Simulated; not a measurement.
# Rb2Cu6S4, PBE: a self-consistent calculation at fixed positions

Program: an electronic-structure code (development build), plane waves with its own PAW datasets. The cell matches entry 8100809 of the Crystallography Open Database, at 1.022 times its volume per atom.

## Input

Lengths are in Å, energies in eV and positions fractional. Keys for the starting density, mixing and convergence are left out.

```yaml
crystal:
  lattice:
    - [0.0, 3.970059, 0.0]
    - [7.461111, -1.985029, 0.0]
    - [3.187642, 0.0, -7.799417]
  atoms:
    - { symbol: Rb, position: [0.1354, 0.2708, 0.9574] }
    - { symbol: Rb, position: [0.8646, 0.7292, 0.0426] }
    - { symbol: Cu, position: [0.5942, 0.1884, 0.3623] }
    - { symbol: Cu, position: [0.4058, 0.8116, 0.6377] }
    - { symbol: Cu, position: [0.689, 0.378, 0.5705] }
    - { symbol: Cu, position: [0.311, 0.622, 0.4295] }
    - { symbol: Cu, position: [0.0609, 0.1218, 0.5968] }
    - { symbol: Cu, position: [0.9391, 0.8782, 0.4032] }
    - { symbol: S, position: [0.477, 0.954, 0.2485] }
    - { symbol: S, position: [0.523, 0.046, 0.7515] }
    - { symbol: S, position: [0.1921, 0.3842, 0.3247] }
    - { symbol: S, position: [0.8079, 0.6158, 0.6753] }
kpoints:
  mp_grid: { grid: [5, 3, 3], shift: [0.0, 0.5, 0.5] }
magnetization:
  spin_polarized: false
scf:
  occupations: { method: gaussian, width: 0.163 }
  lower_state_search: "off"
hamiltonian:
  pseudopotentials: { kind: paw }
  xc: pbe
basis:
  ecutwfc: 420
```

## Result

- Free energy: -49899.4159 eV per cell, -4158.2847 eV per atom (its zero depends on the PAW datasets)
- Energy extrapolated to zero smearing: -49899.4159 eV per cell
- Valence electrons: 156
- k-points at the start of the run: 23
- Spin: not polarised

Electrons near each atom are the smooth valence density's integral over a sphere (radii in Å: Rb 1.40, Cu 1.40, S 1.32). The spheres may overlap, only waves up to 11 Å⁻¹ are summed, and the values aren't ionic charges.

| Atom | Electrons |
|---|---|
| Rb 1 | 7.49 |
| Rb 2 | 7.49 |
| Cu 3 | 18.59 |
| Cu 4 | 18.59 |
| Cu 5 | 18.61 |
| Cu 6 | 18.61 |
| Cu 7 | 18.66 |
| Cu 8 | 18.66 |
| S 9 | 5.45 |
| S 10 | 5.45 |
| S 11 | 5.40 |
| S 12 | 5.40 |

Long-wave Fourier components of the smooth valence density, as its integral over the cell times exp(-iG·r), in electrons:

| h k l | d, Å | Re | Im |
|---|---|---|---|
| 0 0 1 | 7.799 | -75.9 | 0.00 |
| 0 1 0 | 6.907 | 13.9 | 0.00 |
| 0 1 1 | 6.543 | -4.58 | 0.00 |
| 0 1 -1 | 4.409 | -4.91 | 0.00 |
| 0 1 2 | 4.130 | -12.8 | 0.00 |
| 0 0 2 | 3.900 | 23.6 | 0.00 |
| 1 0 0 | 3.816 | -6.38 | 0.00 |
| 1 -1 0 | 3.816 | -6.38 | 0.00 |
| 0 2 1 | 3.722 | -0.47 | 0.00 |
| 1 0 1 | 3.578 | 11.7 | 0.00 |
| 1 -1 -1 | 3.578 | 11.7 | 0.00 |
| 0 2 0 | 3.453 | -22.8 | 0.00 |
| 1 0 -1 | 3.294 | 5.14 | 0.00 |
| 1 -1 1 | 3.294 | 5.14 | 0.00 |

This state isn't known to be the ground state.
